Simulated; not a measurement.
# Cl10Li2Tm4, a composed functional: a self-consistent calculation at fixed positions

Program: an electronic-structure code (development build), plane waves with its own PAW datasets. The cell is strained, with displaced atoms. It was generated, and needn't be a real material.

## Input

Lengths are in Å, energies in eV and positions fractional. Keys for the starting density, mixing and convergence are left out.

```yaml
crystal:
  lattice:
    - [-0.062302, 6.584066, -0.061728]
    - [7.780465, -3.365225, 0.333636]
    - [0.417868, 0.060901, -7.068106]
  atoms:
    - { symbol: Cl, position: [0.279905, 0.441917, 0.678899] }
    - { symbol: Cl, position: [0.884697, 0.560155, 0.834331] }
    - { symbol: Cl, position: [0.727072, 0.549053, 0.322602] }
    - { symbol: Cl, position: [0.161919, 0.457983, 0.189964] }
    - { symbol: Cl, position: [0.533213, 0.80114, 0.92996] }
    - { symbol: Cl, position: [0.702848, 0.187504, 0.553612] }
    - { symbol: Cl, position: [0.470443, 0.173484, 0.095957] }
    - { symbol: Cl, position: [0.278959, 0.807291, 0.443044] }
    - { symbol: Cl, position: [0.091468, 0.01248, 0.771626] }
    - { symbol: Cl, position: [0.94398, 0.011686, 0.26246] }
    - { symbol: Li, position: [0.46917, 0.501257, 0.989345] }
    - { symbol: Li, position: [0.006164, 0.49076, 0.507033] }
    - { symbol: Tm, position: [0.679302, 0.7832, 0.558488] }
    - { symbol: Tm, position: [0.863147, 0.192397, 0.95226] }
    - { symbol: Tm, position: [0.328263, 0.198509, 0.448092] }
    - { symbol: Tm, position: [0.134961, 0.783548, 0.054307] }
kpoints:
  mp_grid: { grid: [3, 3, 3], shift: [0.5, 0.0, 0.5] }
magnetization:
  spin_polarized: false
scf:
  occupations: { method: fermi_dirac }
  lower_state_search: standard
hamiltonian:
  pseudopotentials: { kind: paw }
  xc: { exchange: r2scan, correlation: pbesol }
basis:
  ecutwfc: 500
```

## Result

- Free energy: -63049.3344 eV per cell, -3940.5834 eV per atom (its zero depends on the PAW datasets)
- Energy extrapolated to zero smearing: -63048.7764 eV per cell
- Valence electrons: 168
- k-points at the start of the run: 14
- Spin: not polarised

Electrons near each atom are the smooth valence density's integral over a sphere (radii in Å: Cl 1.28, Li 1.40, Tm 1.40). The spheres may overlap, only waves up to 11 Å⁻¹ are summed, and the values aren't ionic charges.

| Atom | Electrons |
|---|---|
| Cl 1 | 6.32 |
| Cl 2 | 6.33 |
| Cl 3 | 6.30 |
| Cl 4 | 6.31 |
| Cl 5 | 6.32 |
| Cl 6 | 6.31 |
| Cl 7 | 6.32 |
| Cl 8 | 6.28 |
| Cl 9 | 6.31 |
| Cl 10 | 6.31 |
| Li 11 | 2.65 |
| Li 12 | 2.76 |
| Tm 13 | 20.82 |
| Tm 14 | 20.81 |
| Tm 15 | 20.89 |
| Tm 16 | 20.87 |

Long-wave Fourier components of the smooth valence density, as its integral over the cell times exp(-iG·r), in electrons:

| h k l | d, Å | Re | Im |
|---|---|---|---|
| 0 1 0 | 7.753 | 16.1 | 1.27 |
| 0 0 1 | 7.078 | -0.29 | -1.21 |
| 1 -1 0 | 6.102 | 5.93 | -0.80 |
| 1 0 0 | 6.017 | 10.1 | -2.30 |
| 0 1 1 | 5.281 | -1.38 | 1.50 |
| 0 1 -1 | 5.175 | 3.32 | 1.96 |
| 1 -1 1 | 4.641 | -56.2 | 6.94 |
| 1 0 1 | 4.640 | 14.7 | -0.35 |
| 1 -1 -1 | 4.602 | -17.9 | 1.56 |
| 1 0 -1 | 4.531 | 50.8 | -0.37 |
| 1 -2 0 | 4.104 | 1.02 | -0.53 |
| 1 1 0 | 4.027 | -1.48 | 2.11 |
| 0 2 0 | 3.876 | -45.5 | -11.1 |
| 1 -2 -1 | 3.558 | -59.4 | 7.40 |

This state isn't known to be the ground state.
